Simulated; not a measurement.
# Os2C4, a composed functional: a self-consistent calculation at fixed positions

Program: an electronic-structure code (development build), plane waves with its own PAW datasets. The cell is a known structure type with other elements put in, at an estimated volume. It was generated, and needn't be a real material.

## Input

Lengths are in Å, energies in eV and positions fractional. Keys for the starting density, mixing and convergence are left out.

```yaml
crystal:
  lattice:
    - [4.29857791, 0.0, 0.0]
    - [0.0, 4.97354847, 0.0]
    - [0.0, 0.0, 2.45913529]
  atoms:
    - { symbol: Os, position: [0.0, 0.0, 0.0], spin: 2.0 }
    - { symbol: Os, position: [0.5, 0.5, 0.5], spin: -2.0 }
    - { symbol: C, position: [0.1634, 0.3723, 0.0], spin: 0.0 }
    - { symbol: C, position: [0.8366, 0.6277, 0.0], spin: 0.0 }
    - { symbol: C, position: [0.6634, 0.1277, 0.5], spin: 0.0 }
    - { symbol: C, position: [0.3366, 0.8723, 0.5], spin: 0.0 }
kpoints:
  mp_grid: { grid: [4, 4, 7], shift: [0, 0, 0] }
magnetization:
  spin_polarized: true
scf:
  occupations: { method: cold, width: 0.017 }
hamiltonian:
  pseudopotentials: { kind: paw }
  xc: { exchange: pbe, correlation: pbe, exx: { coeff: 0.43 } }
basis:
  ecutwfc: 420
```

## Result

- Free energy: -23755.7777 eV per cell, -3959.2963 eV per atom (its zero depends on the PAW datasets)
- Energy extrapolated to zero smearing: -23755.7777 eV per cell
- Valence electrons: 48
- k-points at the start of the run: 40
- Spin: collinear
- Total spin moment of the cell: about -0.1 μB

Electrons near each atom are the smooth valence density's integral over a sphere (radii in Å: Os 1.40, C 1.06). The spheres may overlap, only waves up to 11 Å⁻¹ are summed, and the values aren't ionic charges. The spin moments are the program's own, from other spheres that don't overlap.

| Atom | Electrons | Spin moment, μB |
|---|---|---|
| Os 1 | 16.28 | -0.10 |
| Os 2 | 16.28 | 0.07 |
| C 3 | 4.05 | -0.03 |
| C 4 | 4.05 | -0.03 |
| C 5 | 4.05 | 0.03 |
| C 6 | 4.05 | 0.03 |

Long-wave Fourier components of the smooth valence density, as its integral over the cell times exp(-iG·r), in electrons:

| h k l | d, Å | Re | Im |
|---|---|---|---|
| 1 1 0 | 3.252 | 15.9 | 0.00 |
| 1 -1 0 | 3.252 | 15.9 | 0.00 |
| 0 2 0 | 2.487 | 14.0 | 0.00 |
| 0 1 1 | 2.204 | 8.13 | 0.00 |
| 0 1 -1 | 2.204 | 8.13 | 0.00 |
| 1 2 0 | 2.152 | 4.80 | 0.00 |
| 1 -2 0 | 2.152 | -4.80 | 0.00 |
| 2 0 0 | 2.149 | 8.77 | 0.00 |
| 1 0 1 | 2.135 | 14.2 | 0.00 |
| 1 0 -1 | 2.135 | 14.2 | 0.00 |
| 2 1 0 | 1.973 | -2.87 | 0.00 |
| 2 -1 0 | 1.973 | 2.88 | 0.00 |
| 1 1 1 | 1.962 | -2.74 | 0.00 |
| 1 1 -1 | 1.962 | -2.74 | 0.00 |

This state isn't known to be the ground state.
